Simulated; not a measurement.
# F6Rb2CsMn, PBE +U: a self-consistent calculation at fixed positions

Program: an electronic-structure code (development build), plane waves with its own PAW datasets. The cell is a known structure type with other elements put in, at an estimated volume. It was generated, and needn't be a real material.

## Input

Lengths are in Å, energies in eV and positions fractional. Keys for the starting density, mixing and convergence are left out.

```yaml
crystal:
  lattice:
    - [0.0, 4.56054757, 4.56054757]
    - [4.56054757, 0.0, 4.56054757]
    - [4.56054757, 4.56054757, 0.0]
  symmetry: { detect: false, time_reversal: true }
  atoms:
    - { symbol: F, position: [0.78, 0.22, 0.22] }
    - { symbol: F, position: [0.22, 0.78, 0.22] }
    - { symbol: F, position: [0.22, 0.78, 0.78] }
    - { symbol: F, position: [0.78, 0.22, 0.78] }
    - { symbol: F, position: [0.22, 0.22, 0.78] }
    - { symbol: F, position: [0.78, 0.78, 0.22] }
    - { symbol: Rb, position: [0.25, 0.25, 0.25] }
    - { symbol: Rb, position: [0.75, 0.75, 0.75] }
    - { symbol: Cs, position: [0.5, 0.5, 0.5] }
    - { symbol: Mn, position: [0.0, 0.0, 0.0], spin: 4.5 }
kpoints:
  mp_grid: { grid: [4, 4, 4], shift: [0.0, 0.0, 0.0] }
magnetization:
  spin_polarized: true
scf:
  occupations: { method: fermi_dirac }
  lower_state_search: "off"
hamiltonian:
  pseudopotentials: { kind: paw }
  xc: pbe
  hubbard:
    projectors: all-electron-ortho-atomic
    sites:
      - { l: p, u_eff: 0.0, site: 0 }
      - { l: p, u_eff: 0.0, site: 1 }
      - { l: p, u_eff: 0.0, site: 2 }
      - { l: p, u_eff: 0.0, site: 3 }
      - { l: p, u_eff: 0.0, site: 4 }
      - { l: p, u_eff: 0.0, site: 5 }
      - { l: d, u_eff: 1.64, site: 9 }
    v: [{ species: [Mn, F], l: [d, p], v: 1.34, r_cut: 2.408 }]
basis:
  ecutwfc: 420
```

## Result

- Free energy: -20963.4950 eV per cell, -2096.3495 eV per atom (its zero depends on the PAW datasets)
- Energy extrapolated to zero smearing: -20963.4860 eV per cell
- Valence electrons: 84
- k-points at the start of the run: 36
- Spin: collinear
- Total spin moment of the cell: about 4.0 μB

Electrons near each atom are the smooth valence density's integral over a sphere (radii in Å: F 0.96, Rb 1.40, Cs 1.40, Mn 1.40). The spheres may overlap, only waves up to 11 Å⁻¹ are summed, and the values aren't ionic charges. The spin moments are the program's own, from other spheres that don't overlap.

| Atom | Electrons | Spin moment, μB |
|---|---|---|
| F 1 | 6.71 | 0.09 |
| F 2 | 6.68 | 0.01 |
| F 3 | 6.71 | 0.09 |
| F 4 | 6.68 | 0.01 |
| F 5 | 6.68 | 0.01 |
| F 6 | 6.68 | 0.01 |
| Rb 7 | 7.43 | 0.00 |
| Rb 8 | 7.43 | 0.00 |
| Cs 9 | 6.84 | -0.01 |
| Mn 10 | 14.58 | 3.33 |

Long-wave Fourier components of the smooth valence density, as its integral over the cell times exp(-iG·r), in electrons:

| h k l | d, Å | Re | Im |
|---|---|---|---|
| 0 0 1 | 5.266 | 14.1 | 0.00 |
| 0 1 0 | 5.266 | 14.1 | 0.00 |
| 1 0 0 | 5.266 | 14.1 | 0.00 |
| 1 1 1 | 5.266 | 14.1 | 0.00 |
| 0 1 1 | 4.561 | 19.1 | 0.00 |
| 1 0 1 | 4.561 | 19.3 | 0.00 |
| 1 1 0 | 4.561 | 19.3 | 0.00 |
| 0 1 -1 | 3.225 | 13.4 | 0.00 |
| 1 0 -1 | 3.225 | 13.3 | 0.00 |
| 1 1 2 | 3.225 | 13.3 | 0.00 |
| 1 -1 0 | 3.225 | 13.3 | 0.00 |
| 1 2 1 | 3.225 | 13.3 | 0.00 |
| 2 1 1 | 3.225 | 13.4 | 0.00 |
| 0 1 2 | 2.750 | 5.42 | 0.00 |

This state isn't known to be the ground state.
